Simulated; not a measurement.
# La3Os2O10, PBE: a self-consistent calculation at fixed positions

Program: an electronic-structure code (development build), plane waves with its own PAW datasets. The cell is disordered. It was generated, and needn't be a real material.

## Input

Lengths are in Å, energies in eV and positions fractional. Keys for the starting density, mixing and convergence are left out.

```yaml
crystal:
  lattice:
    - [6.519787, -0.256564, -0.20256]
    - [-0.035212, 5.218207, 0.165825]
    - [0.45598, -0.299672, 5.840276]
  atoms:
    - { symbol: La, position: [0.275842, 0.855189, 0.008996] }
    - { symbol: La, position: [0.705378, 0.67452, 0.423099] }
    - { symbol: La, position: [0.373119, 0.149553, 0.505151] }
    - { symbol: Os, position: [0.505587, 0.36742, 0.051375] }
    - { symbol: Os, position: [0.923051, 0.118673, 0.666374] }
    - { symbol: O, position: [0.229377, 0.59395, 0.459829] }
    - { symbol: O, position: [0.866875, 0.013954, 0.151128] }
    - { symbol: O, position: [0.897254, 0.525678, 0.765198] }
    - { symbol: O, position: [0.084924, 0.262286, 0.957953] }
    - { symbol: O, position: [0.042542, 0.932665, 0.359818] }
    - { symbol: O, position: [0.664739, 0.348212, 0.732361] }
    - { symbol: O, position: [0.986182, 0.239396, 0.315135] }
    - { symbol: O, position: [0.054359, 0.546558, 0.258078] }
    - { symbol: O, position: [0.268288, 0.435793, 0.818856] }
    - { symbol: O, position: [0.696371, 0.024448, 0.943248] }
kpoints:
  mp_grid: { grid: [3, 4, 3], shift: [0.0, 0.0, 0.5] }
magnetization:
  spin_polarized: false
scf:
  occupations: { method: fermi_dirac }
  lower_state_search: "off"
hamiltonian:
  pseudopotentials: { kind: paw }
  xc: pbe
basis:
  ecutwfc: 420
```

## Result

- Free energy: -47168.1743 eV per cell, -3144.5450 eV per atom (its zero depends on the PAW datasets)
- Energy extrapolated to zero smearing: -47168.0101 eV per cell
- Valence electrons: 125
- k-points at the start of the run: 19
- Spin: not polarised

Electrons near each atom are the smooth valence density's integral over a sphere (radii in Å: La 1.40, Os 1.40, O 0.95). The spheres may overlap, only waves up to 11 Å⁻¹ are summed, and the values aren't ionic charges.

| Atom | Electrons |
|---|---|
| La 1 | 8.29 |
| La 2 | 8.31 |
| La 3 | 8.39 |
| Os 4 | 14.79 |
| Os 5 | 14.76 |
| O 6 | 5.43 |
| O 7 | 5.51 |
| O 8 | 5.43 |
| O 9 | 5.48 |
| O 10 | 5.63 |
| O 11 | 5.63 |
| O 12 | 5.55 |
| O 13 | 5.49 |
| O 14 | 5.56 |
| O 15 | 5.51 |

Long-wave Fourier components of the smooth valence density, as its integral over the cell times exp(-iG·r), in electrons:

| h k l | d, Å | Re | Im |
|---|---|---|---|
| 1 0 0 | 6.513 | 13.4 | 1.40 |
| 0 0 1 | 5.858 | 3.60 | 2.11 |
| 0 1 0 | 5.214 | -1.28 | -22.8 |
| 1 0 1 | 4.463 | -19.2 | -2.89 |
| 1 0 -1 | 4.255 | -6.19 | -0.87 |
| 1 -1 0 | 4.165 | 8.60 | 6.50 |
| 1 1 0 | 3.982 | 15.5 | 7.54 |
| 0 1 -1 | 3.929 | -14.6 | -5.92 |
| 0 1 1 | 3.861 | 9.46 | -9.06 |
| 1 -1 1 | 3.469 | -5.33 | -4.30 |
| 1 -1 -1 | 3.325 | 2.37 | 3.62 |
| 1 1 1 | 3.318 | 8.05 | 9.76 |
| 1 1 -1 | 3.269 | 1.22 | 6.02 |
| 2 0 0 | 3.257 | 7.12 | 4.40 |

This state isn't known to be the ground state.
